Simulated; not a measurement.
# Ag4O4, PBE: a self-consistent calculation at fixed positions

Program: an electronic-structure code (development build), plane waves with its own PAW datasets. The cell is strained, with displaced atoms. It was generated, and needn't be a real material.

## Input

Lengths are in Å, energies in eV and positions fractional. Keys for the starting density, mixing and convergence are left out.

```yaml
crystal:
  lattice:
    - [5.748326, -0.170106, -0.073453]
    - [-0.101098, 3.489595, 0.058626]
    - [-1.688886, 0.13637, 5.410461]
  atoms:
    - { symbol: Ag, position: [0.026056, 0.987339, 0.042119] }
    - { symbol: Ag, position: [0.015055, 0.489879, 0.509717] }
    - { symbol: Ag, position: [0.53027, 0.028409, 0.517536] }
    - { symbol: Ag, position: [0.491695, 0.472692, 0.041675] }
    - { symbol: O, position: [0.283537, 0.364637, 0.216993] }
    - { symbol: O, position: [0.673234, 0.848762, 0.236722] }
    - { symbol: O, position: [0.703561, 0.6812, 0.752366] }
    - { symbol: O, position: [0.286083, 0.187201, 0.755282] }
kpoints:
  mp_grid: { grid: [4, 5, 4], shift: [0.5, 0.5, 0.0] }
magnetization:
  spin_polarized: false
scf:
  occupations: { method: fermi_dirac }
  lower_state_search: "off"
hamiltonian:
  pseudopotentials: { kind: paw }
  xc: pbe
basis:
  ecutwfc: 420
```

## Result

- Free energy: -32619.9513 eV per cell, -4077.4939 eV per atom (its zero depends on the PAW datasets)
- Energy extrapolated to zero smearing: -32619.9186 eV per cell
- Valence electrons: 100
- k-points at the start of the run: 40
- Spin: not polarised

Electrons near each atom are the smooth valence density's integral over a sphere (radii in Å: Ag 1.40, O 0.95). The spheres may overlap, only waves up to 11 Å⁻¹ are summed, and the values aren't ionic charges.

| Atom | Electrons |
|---|---|
| Ag 1 | 18.08 |
| Ag 2 | 17.97 |
| Ag 3 | 18.35 |
| Ag 4 | 19.03 |
| O 5 | 5.73 |
| O 6 | 5.63 |
| O 7 | 5.58 |
| O 8 | 5.58 |

Long-wave Fourier components of the smooth valence density, as its integral over the cell times exp(-iG·r), in electrons:

| h k l | d, Å | Re | Im |
|---|---|---|---|
| 1 0 0 | 5.461 | -6.32 | -2.60 |
| 0 0 1 | 5.386 | 0.80 | -5.55 |
| 1 0 -1 | 4.612 | 0.45 | -5.53 |
| 0 1 0 | 3.484 | -0.51 | -4.31 |
| 1 0 1 | 3.352 | -2.04 | -4.70 |
| 1 -1 0 | 3.000 | 13.3 | 0.53 |
| 0 1 1 | 2.969 | 0.71 | 2.05 |
| 0 1 -1 | 2.883 | -0.09 | 0.85 |
| 1 1 0 | 2.878 | -13.7 | 6.88 |
| 1 -1 -1 | 2.873 | 40.5 | 0.51 |
| 2 0 -1 | 2.810 | -0.14 | 9.47 |
| 1 0 -2 | 2.780 | 6.97 | -2.62 |
| 2 0 0 | 2.731 | 31.7 | -11.2 |
| 1 1 -1 | 2.695 | 36.1 | 6.16 |

This state isn't known to be the ground state.
